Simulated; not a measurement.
# IrTe6Ge2Ca, r2SCAN: a self-consistent calculation at fixed positions

Program: an electronic-structure code (development build), plane waves with its own PAW datasets. The cell is a known structure type with other elements put in, at an estimated volume. It was generated, and needn't be a real material.

## Input

Lengths are in Å, energies in eV and positions fractional. Keys for the starting density, mixing and convergence are left out.

```yaml
crystal:
  lattice:
    - [0.0, 4.995191, 4.995191]
    - [4.995191, 0.0, 4.995191]
    - [4.995191, 4.995191, 0.0]
  atoms:
    - { symbol: Ir, position: [0.5, 0.5, 0.5] }
    - { symbol: Te, position: [0.7326, 0.2674, 0.2674] }
    - { symbol: Te, position: [0.2674, 0.7326, 0.2674] }
    - { symbol: Te, position: [0.2674, 0.7326, 0.7326] }
    - { symbol: Te, position: [0.7326, 0.2674, 0.7326] }
    - { symbol: Te, position: [0.2674, 0.2674, 0.7326] }
    - { symbol: Te, position: [0.7326, 0.7326, 0.2674] }
    - { symbol: Ge, position: [0.25, 0.25, 0.25] }
    - { symbol: Ge, position: [0.75, 0.75, 0.75] }
    - { symbol: Ca, position: [0.0, 0.0, 0.0] }
kpoints:
  mp_grid: { grid: [3, 3, 3], shift: [0.0, 0.0, 0.0] }
magnetization:
  spin_polarized: false
scf:
  occupations: { method: fermi_dirac, width: 0.0523 }
  lower_state_search: "off"
hamiltonian:
  pseudopotentials: { kind: paw }
  xc: r2scan
basis:
  ecutwfc: 500
```

## Result

- Free energy: -64336.6263 eV per cell, -6433.6626 eV per atom (its zero depends on the PAW datasets)
- Energy extrapolated to zero smearing: -64336.6023 eV per cell
- Valence electrons: 151
- k-points at the start of the run: 4
- Spin: not polarised

Electrons near each atom are the smooth valence density's integral over a sphere (radii in Å: Ir 1.40, Te 1.40, Ge 1.40, Ca 1.40). The spheres may overlap, only waves up to 11 Å⁻¹ are summed, and the values aren't ionic charges.

| Atom | Electrons |
|---|---|
| Ir 1 | 17.61 |
| Te 2 | 14.39 |
| Te 3 | 14.39 |
| Te 4 | 14.39 |
| Te 5 | 14.39 |
| Te 6 | 14.39 |
| Te 7 | 14.39 |
| Ge 8 | 12.30 |
| Ge 9 | 12.30 |
| Ca 10 | 9.11 |

Long-wave Fourier components of the smooth valence density, as its integral over the cell times exp(-iG·r), in electrons:

| h k l | d, Å | Re | Im |
|---|---|---|---|
| 0 0 1 | 5.768 | -15.1 | 0.00 |
| 0 1 0 | 5.768 | -15.1 | 0.00 |
| 1 0 0 | 5.768 | -15.1 | 0.00 |
| 1 1 1 | 5.768 | -15.1 | 0.00 |
| 0 1 1 | 4.995 | 24.3 | 0.00 |
| 1 0 1 | 4.995 | 24.3 | 0.00 |
| 1 1 0 | 4.995 | 24.3 | 0.00 |
| 1 2 1 | 3.532 | 18.3 | 0.00 |
| 2 1 1 | 3.532 | 18.3 | 0.00 |
| 0 1 -1 | 3.532 | 18.3 | 0.00 |
| 1 0 -1 | 3.532 | 18.3 | 0.00 |
| 1 1 2 | 3.532 | 18.3 | 0.00 |
| 1 -1 0 | 3.532 | 18.3 | 0.00 |
| 0 1 2 | 3.012 | -2.58 | 0.00 |

This state isn't known to be the ground state.
